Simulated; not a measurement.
# La2B3C4, a composed functional: a self-consistent calculation at fixed positions

Program: an electronic-structure code (development build), plane waves with its own PAW datasets. The cell is a crystal's, with a point defect. It was generated, and needn't be a real material.

## Input

Lengths are in Å, energies in eV and positions fractional. Keys for the starting density, mixing and convergence are left out.

```yaml
crystal:
  lattice:
    - [5.615695, -0.020624, 0.005713]
    - [-0.020624, 5.47345, 0.032804]
    - [0.004187, 0.02404, 4.058426]
  atoms:
    - { symbol: La, position: [0.003241, 0.997345, 0.005098] }
    - { symbol: La, position: [0.485842, 0.478359, 0.035407] }
    - { symbol: B, position: [0.371277, 0.85579, 0.493339] }
    - { symbol: B, position: [0.127967, 0.362251, 0.522153] }
    - { symbol: B, position: [0.862691, 0.633722, 0.498164] }
    - { symbol: C, position: [0.158573, 0.679892, 0.499429] }
    - { symbol: C, position: [0.360205, 0.15184, 0.494035] }
    - { symbol: C, position: [0.821541, 0.34836, 0.488239] }
    - { symbol: C, position: [0.662572, 0.841067, 0.496446] }
kpoints:
  mp_grid: { grid: [3, 4, 5], shift: [0.5, 0.0, 0.5] }
magnetization:
  spin_polarized: false
scf:
  occupations: { method: fermi_dirac }
  lower_state_search: "off"
hamiltonian:
  pseudopotentials: { kind: paw }
  xc: { exchange: b88, correlation: vwn5 }
total_charge: 2
basis:
  ecutwfc: 420
```

## Result

- Free energy: -14207.2756 eV per cell, -1578.5862 eV per atom (its zero depends on the PAW datasets)
- Energy extrapolated to zero smearing: -14207.2083 eV per cell
- Valence electrons: 45
- k-points at the start of the run: 31
- Spin: not polarised

Electrons near each atom are the smooth valence density's integral over a sphere (radii in Å: La 1.40, B 1.15, C 1.06). The spheres may overlap, only waves up to 11 Å⁻¹ are summed, and the values aren't ionic charges.

| Atom | Electrons |
|---|---|
| La 1 | 8.02 |
| La 2 | 8.05 |
| B 3 | 3.53 |
| B 4 | 3.00 |
| B 5 | 3.43 |
| C 6 | 4.06 |
| C 7 | 3.68 |
| C 8 | 3.71 |
| C 9 | 3.73 |

Long-wave Fourier components of the smooth valence density, as its integral over the cell times exp(-iG·r), in electrons:

| h k l | d, Å | Re | Im |
|---|---|---|---|
| 1 0 0 | 5.616 | 0.90 | -1.98 |
| 0 1 0 | 5.473 | -1.16 | 1.29 |
| 0 0 1 | 4.058 | -6.12 | -1.84 |
| 1 -1 0 | 3.934 | 6.40 | -1.43 |
| 1 1 0 | 3.905 | 5.14 | -0.48 |
| 1 0 1 | 3.292 | -0.22 | 1.29 |
| 1 0 -1 | 3.286 | -0.61 | -0.85 |
| 0 1 1 | 3.279 | 0.79 | -1.31 |
| 0 1 -1 | 3.241 | 1.03 | -2.79 |
| 1 -1 -1 | 2.835 | 11.3 | 1.14 |
| 1 1 1 | 2.828 | 11.4 | 0.85 |
| 1 -1 1 | 2.815 | 10.6 | -0.26 |
| 2 0 0 | 2.808 | 2.95 | 1.62 |
| 1 1 -1 | 2.800 | 11.2 | 2.85 |

This state isn't known to be the ground state.
